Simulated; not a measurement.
# HgAs2O6, PBE: a self-consistent calculation at fixed positions

Program: an electronic-structure code (development build), plane waves with its own PAW datasets. The cell matches entry 8101392 of the Crystallography Open Database, at 0.982 times its volume per atom.

## Input

Lengths are in Å, energies in eV and positions fractional. Keys for the starting density, mixing and convergence are left out.

```yaml
crystal:
  lattice:
    - [4.820471, 0.0, 0.0]
    - [-2.410236, 4.174654, 0.0]
    - [0.0, 0.0, 4.954743]
  atoms:
    - { symbol: Hg, position: [0.0, 0.0, 0.0] }
    - { symbol: As, position: [0.3333, 0.6667, 0.5] }
    - { symbol: As, position: [0.6667, 0.3333, 0.5] }
    - { symbol: O, position: [0.38, 0.0, 0.2955] }
    - { symbol: O, position: [0.0, 0.38, 0.2955] }
    - { symbol: O, position: [0.62, 0.62, 0.2955] }
    - { symbol: O, position: [0.0, 0.62, 0.7045] }
    - { symbol: O, position: [0.62, 0.0, 0.7045] }
    - { symbol: O, position: [0.38, 0.38, 0.7045] }
kpoints:
  mp_grid: { grid: [4, 4, 4], shift: [0.0, 0.0, 0.5] }
magnetization:
  spin_polarized: false
scf:
  occupations: { method: fermi_dirac, width: 0.1139 }
  lower_state_search: "off"
hamiltonian:
  pseudopotentials: { kind: paw }
  xc: pbe
basis:
  ecutwfc: 420
```

## Result

- Free energy: -26923.9742 eV per cell, -2991.5527 eV per atom (its zero depends on the PAW datasets)
- Energy extrapolated to zero smearing: -26923.9741 eV per cell
- Valence electrons: 86
- k-points at the start of the run: 20
- Spin: not polarised

Electrons near each atom are the smooth valence density's integral over a sphere (radii in Å: Hg 1.40, As 1.40, O 0.95). The spheres may overlap, only waves up to 11 Å⁻¹ are summed, and the values aren't ionic charges.

| Atom | Electrons |
|---|---|
| Hg 1 | 18.42 |
| As 2 | 16.53 |
| As 3 | 16.53 |
| O 4 | 5.82 |
| O 5 | 5.82 |
| O 6 | 5.82 |
| O 7 | 5.82 |
| O 8 | 5.82 |
| O 9 | 5.82 |

Long-wave Fourier components of the smooth valence density, as its integral over the cell times exp(-iG·r), in electrons:

| h k l | d, Å | Re | Im |
|---|---|---|---|
| 0 0 1 | 4.955 | -17.4 | 0.00 |
| 0 1 0 | 4.175 | -0.99 | 0.00 |
| 1 0 0 | 4.175 | -0.99 | 0.00 |
| 1 -1 0 | 4.175 | -1.00 | 0.00 |
| 0 1 1 | 3.192 | 24.4 | 0.00 |
| 0 1 -1 | 3.192 | 24.4 | 0.00 |
| 1 0 1 | 3.192 | 24.4 | 0.00 |
| 1 0 -1 | 3.192 | 24.4 | 0.00 |
| 1 -1 1 | 3.192 | 24.4 | 0.00 |
| 1 -1 -1 | 3.192 | 24.4 | 0.00 |
| 0 0 2 | 2.477 | 8.36 | 0.00 |
| 1 1 0 | 2.410 | 16.4 | 0.00 |
| 1 -2 0 | 2.410 | 16.4 | 0.00 |
| 2 -1 0 | 2.410 | 16.4 | 0.00 |

This state isn't known to be the ground state.
